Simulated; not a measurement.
# PtTm, a composed functional: a self-consistent calculation at fixed positions

Program: an electronic-structure code (development build), plane waves with its own PAW datasets. The cell is a slab in vacuum. It was generated, and needn't be a real material.

## Input

Lengths are in Å, energies in eV and positions fractional. Keys for the starting density, mixing and convergence are left out.

```yaml
crystal:
  lattice:
    - [3.931296, 0.0, 0.0]
    - [-0.003664, 3.985038, 0.0]
    - [0.0, 0.0, 14.616602]
  atoms:
    - { symbol: Pt, position: [0.317499, 0.705091, 0.089774] }
    - { symbol: Tm, position: [0.791377, 0.246215, 0.092014], spin: 2.0 }
kpoints:
  mp_grid: { grid: [5, 5, 1], shift: [0.5, 0.5, 0.0] }
magnetization:
  spin_polarized: true
scf:
  occupations: { method: fermi_dirac, width: 0.0578 }
hamiltonian:
  pseudopotentials: { kind: paw }
  xc: { exchange: r2scan, correlation: pbe }
basis:
  ecutwfc: 500
```

## Result

- Free energy: -25455.4402 eV per cell, -12727.7201 eV per atom (its zero depends on the PAW datasets)
- Energy extrapolated to zero smearing: -25455.4196 eV per cell
- Valence electrons: 41
- k-points at the start of the run: 13
- Spin: collinear
- Total spin moment of the cell: about 1.4 μB

Electrons near each atom are the smooth valence density's integral over a sphere (radii in Å: Pt 1.40, Tm 1.40). The spheres may overlap, only waves up to 11 Å⁻¹ are summed, and the values aren't ionic charges. The spin moments are the program's own, from other spheres that don't overlap.

| Atom | Electrons | Spin moment, μB |
|---|---|---|
| Pt 1 | 17.08 | 0.01 |
| Tm 2 | 20.84 | 1.46 |

Long-wave Fourier components of the smooth valence density, as its integral over the cell times exp(-iG·r), in electrons:

| h k l | d, Å | Re | Im |
|---|---|---|---|
| 0 0 1 | 14.617 | 33.7 | -21.7 |
| 0 0 2 | 7.308 | 15.6 | -34.3 |
| 0 0 3 | 4.872 | -4.97 | -33.9 |
| 0 1 0 | 3.985 | -3.42 | -4.77 |
| 1 0 0 | 3.931 | -1.03 | 4.85 |
| 0 1 1 | 3.845 | -5.62 | -2.20 |
| 0 1 -1 | 3.845 | -0.02 | -5.74 |
| 1 0 1 | 3.796 | 1.99 | 4.50 |
| 1 0 -1 | 3.796 | -3.67 | 3.57 |
| 0 0 4 | 3.654 | -20.0 | -22.9 |
| 0 1 2 | 3.499 | -6.11 | 1.05 |
| 0 1 -2 | 3.499 | 3.43 | -4.54 |
| 1 0 2 | 3.462 | 4.38 | 2.41 |
| 1 0 -2 | 3.462 | -5.23 | 1.14 |

This state isn't known to be the ground state. An open f shell has many self-consistent states, and a run often ends in a higher one.
